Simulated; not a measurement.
# Os4Na4, PBE: a self-consistent calculation at fixed positions

Program: an electronic-structure code (development build), plane waves with its own PAW datasets. The cell is a known structure type with other elements put in, at an estimated volume. It was generated, and needn't be a real material.

## Input

Lengths are in Å, energies in eV and positions fractional. Keys for the starting density, mixing and convergence are left out.

```yaml
crystal:
  lattice:
    - [6.502828, 0.0, 0.0]
    - [0.0, 5.809165, 0.0]
    - [0.0, 0.0, 3.613257]
  atoms:
    - { symbol: Os, position: [0.192, 0.01, 0.25] }
    - { symbol: Os, position: [0.808, 0.99, 0.75] }
    - { symbol: Os, position: [0.692, 0.49, 0.75] }
    - { symbol: Os, position: [0.308, 0.51, 0.25] }
    - { symbol: Na, position: [0.59, 0.185, 0.25] }
    - { symbol: Na, position: [0.41, 0.815, 0.75] }
    - { symbol: Na, position: [0.09, 0.315, 0.75] }
    - { symbol: Na, position: [0.91, 0.685, 0.25] }
kpoints:
  mp_grid: { grid: [3, 3, 5], shift: [0.5, 0.5, 0.5] }
magnetization:
  spin_polarized: false
scf:
  occupations: { method: fermi_dirac }
  lower_state_search: "off"
hamiltonian:
  pseudopotentials: { kind: paw }
  xc: pbe
basis:
  ecutwfc: 420
```

## Result

- Free energy: -51465.6207 eV per cell, -6433.2026 eV per atom (its zero depends on the PAW datasets)
- Energy extrapolated to zero smearing: -51465.4405 eV per cell
- Valence electrons: 100
- k-points at the start of the run: 12
- Spin: not polarised

Electrons near each atom are the smooth valence density's integral over a sphere (radii in Å: Os 1.40, Na 1.40). The spheres may overlap, only waves up to 11 Å⁻¹ are summed, and the values aren't ionic charges.

| Atom | Electrons |
|---|---|
| Os 1 | 14.54 |
| Os 2 | 14.54 |
| Os 3 | 14.54 |
| Os 4 | 14.54 |
| Na 5 | 8.98 |
| Na 6 | 8.98 |
| Na 7 | 8.98 |
| Na 8 | 8.98 |

Long-wave Fourier components of the smooth valence density, as its integral over the cell times exp(-iG·r), in electrons:

| h k l | d, Å | Re | Im |
|---|---|---|---|
| 1 1 0 | 4.332 | 7.01 | 0.00 |
| 1 -1 0 | 4.332 | 7.01 | 0.00 |
| 2 0 0 | 3.251 | -17.6 | 0.00 |
| 1 0 1 | 3.158 | -21.0 | 0.00 |
| 1 0 -1 | 3.158 | 21.0 | 0.00 |
| 0 2 0 | 2.905 | 16.6 | 0.00 |
| 2 1 0 | 2.837 | -22.9 | 0.00 |
| 2 -1 0 | 2.837 | 22.9 | 0.00 |
| 1 1 1 | 2.775 | 19.1 | 0.00 |
| 1 1 -1 | 2.775 | -19.1 | 0.00 |
| 1 -1 1 | 2.775 | -19.1 | 0.00 |
| 1 -1 -1 | 2.775 | 19.1 | 0.00 |
| 1 2 0 | 2.652 | 6.17 | 0.00 |
| 1 -2 0 | 2.652 | -6.17 | 0.00 |

This state isn't known to be the ground state.
